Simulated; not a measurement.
# Sr4Mn2O8, PBE: a self-consistent calculation at fixed positions

Program: an electronic-structure code (development build), plane waves with its own PAW datasets. The cell is disordered. It was generated, and needn't be a real material.

## Input

Lengths are in Å, energies in eV and positions fractional. Keys for the starting density, mixing and convergence are left out.

```yaml
crystal:
  lattice:
    - [5.289681, -1.126354, 1.22167]
    - [-1.047535, 6.085122, 0.133432]
    - [0.170073, -1.020938, 6.305037]
  atoms:
    - { symbol: Sr, position: [0.081168, 0.500343, 0.338512] }
    - { symbol: Sr, position: [0.602479, 0.362481, 0.101397] }
    - { symbol: Sr, position: [0.882431, 0.94486, 0.469336] }
    - { symbol: Sr, position: [0.07035, 0.141436, 0.919961] }
    - { symbol: Mn, position: [0.316806, 0.830075, 0.649066] }
    - { symbol: Mn, position: [0.531153, 0.708423, 0.893355] }
    - { symbol: O, position: [0.962141, 0.417318, 0.75284] }
    - { symbol: O, position: [0.557299, 0.734963, 0.255309] }
    - { symbol: O, position: [0.589567, 0.971225, 0.141015] }
    - { symbol: O, position: [0.634068, 0.055771, 0.821534] }
    - { symbol: O, position: [0.346024, 0.958638, 0.024882] }
    - { symbol: O, position: [0.441966, 0.465241, 0.631963] }
    - { symbol: O, position: [0.970265, 0.723681, 0.958981] }
    - { symbol: O, position: [0.363625, 0.040211, 0.343288] }
kpoints:
  mp_grid: { grid: [4, 3, 3], shift: [0.0, 0.5, 0.5] }
magnetization:
  spin_polarized: false
scf:
  occupations: { method: fermi_dirac }
  lower_state_search: "off"
hamiltonian:
  pseudopotentials: { kind: paw }
  xc: pbe
basis:
  ecutwfc: 420
```

## Result

- Free energy: -26495.2488 eV per cell, -1892.5178 eV per atom (its zero depends on the PAW datasets)
- Energy extrapolated to zero smearing: -26494.9934 eV per cell
- Valence electrons: 118
- k-points at the start of the run: 19
- Spin: not polarised

Electrons near each atom are the smooth valence density's integral over a sphere (radii in Å: Sr 1.40, Mn 1.40, O 0.95). The spheres may overlap, only waves up to 11 Å⁻¹ are summed, and the values aren't ionic charges.

| Atom | Electrons |
|---|---|
| Sr 1 | 8.17 |
| Sr 2 | 8.33 |
| Sr 3 | 8.21 |
| Sr 4 | 8.29 |
| Mn 5 | 14.18 |
| Mn 6 | 14.55 |
| O 7 | 5.45 |
| O 8 | 5.58 |
| O 9 | 5.60 |
| O 10 | 5.60 |
| O 11 | 5.57 |
| O 12 | 5.41 |
| O 13 | 5.45 |
| O 14 | 5.54 |

Long-wave Fourier components of the smooth valence density, as its integral over the cell times exp(-iG·r), in electrons:

| h k l | d, Å | Re | Im |
|---|---|---|---|
| 0 0 1 | 6.136 | 13.9 | 11.3 |
| 0 1 0 | 5.762 | 11.8 | 21.5 |
| 1 0 0 | 5.023 | -19.8 | -6.11 |
| 1 -1 0 | 4.631 | -12.2 | 11.7 |
| 1 0 1 | 4.454 | -4.09 | 10.3 |
| 0 1 -1 | 4.303 | 8.80 | 0.65 |
| 1 -1 1 | 4.274 | -4.51 | -3.31 |
| 0 1 1 | 4.105 | -5.52 | -1.25 |
| 1 0 -1 | 3.492 | -13.2 | 9.48 |
| 1 -1 -1 | 3.303 | 10.0 | 2.91 |
| 1 1 0 | 3.281 | -1.88 | -18.0 |
| 0 0 2 | 3.068 | -0.99 | 5.69 |
| 1 1 1 | 3.067 | 4.46 | 2.37 |
| 1 -2 0 | 2.964 | 1.55 | 0.45 |

This state isn't known to be the ground state.
